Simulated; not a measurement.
# YS2Si2, a composed functional: a self-consistent calculation at fixed positions

Program: an electronic-structure code (development build), plane waves with its own PAW datasets. The cell is a known structure type with other elements put in, then strained and with its atoms displaced. It was generated, and needn't be a real material.

## Input

Lengths are in Å, energies in eV and positions fractional. Keys for the starting density, mixing and convergence are left out.

```yaml
crystal:
  lattice:
    - [-0.034303, 4.197938, 0.049683]
    - [4.412236, -0.034303, -0.125277]
    - [2.338418, 2.022547, -5.236501]
  atoms:
    - { symbol: "Y", position: [0.011731, 0.001313, 0.989215] }
    - { symbol: S, position: [0.734278, 0.256751, 0.523699] }
    - { symbol: S, position: [0.221481, 0.781489, 0.502803] }
    - { symbol: Si, position: [0.404394, 0.386278, 0.215486] }
    - { symbol: Si, position: [0.653628, 0.621217, 0.727226] }
kpoints:
  mp_grid: { grid: [3, 3, 2], shift: [0, 0, 0] }
magnetization:
  spin_polarized: false
scf:
  occupations: { method: gaussian, width: 0.2322 }
hamiltonian:
  pseudopotentials: { kind: paw }
  xc:
    exchange: pbe
    correlation: pbe
    exx: { coeff: 0.442, omega: 0.298 }
basis:
  ecutwfc: 420
```

## Result

The hybrid ran on the mesh above. Its free energy and density were then corrected to a 5×5×4 mesh, by adding the change that a PBE run showed between the two meshes.

- Free energy: -6932.0728 eV per cell, -1386.4146 eV per atom (its zero depends on the PAW datasets)
- Valence electrons: 31
- k-points at the start of the run: 10
- Spin: not polarised

Electrons near each atom are the smooth valence density's integral over a sphere (radii in Å: Y 1.40, S 1.32, Si 1.40). The spheres may overlap, only waves up to 11 Å⁻¹ are summed, and the values aren't ionic charges.

| Atom | Electrons |
|---|---|
| Y 1 | 8.61 |
| S 2 | 5.42 |
| S 3 | 5.45 |
| Si 4 | 3.14 |
| Si 5 | 3.40 |

Long-wave Fourier components of the smooth valence density, as its integral over the cell times exp(-iG·r), in electrons:

| h k l | d, Å | Re | Im |
|---|---|---|---|
| 0 0 1 | 5.191 | -0.73 | 1.34 |
| 0 1 1 | 4.142 | 4.01 | 0.06 |
| 0 1 0 | 3.976 | 4.39 | -0.11 |
| 1 0 0 | 3.922 | 4.29 | -0.02 |
| 1 0 1 | 3.861 | 3.07 | -0.04 |
| 1 -1 0 | 3.062 | 2.04 | -2.09 |
| 1 1 1 | 3.017 | 1.84 | 0.20 |
| 0 1 2 | 2.800 | 5.39 | 0.96 |
| 1 -1 -1 | 2.704 | 8.49 | 0.86 |
| 1 0 -1 | 2.700 | 5.39 | -0.88 |
| 0 1 -1 | 2.650 | 4.45 | -0.56 |
| 1 0 2 | 2.641 | 5.81 | 0.44 |
| 1 1 2 | 2.634 | 8.39 | -0.34 |
| 0 0 2 | 2.596 | 7.25 | -0.55 |

This state isn't known to be the ground state.
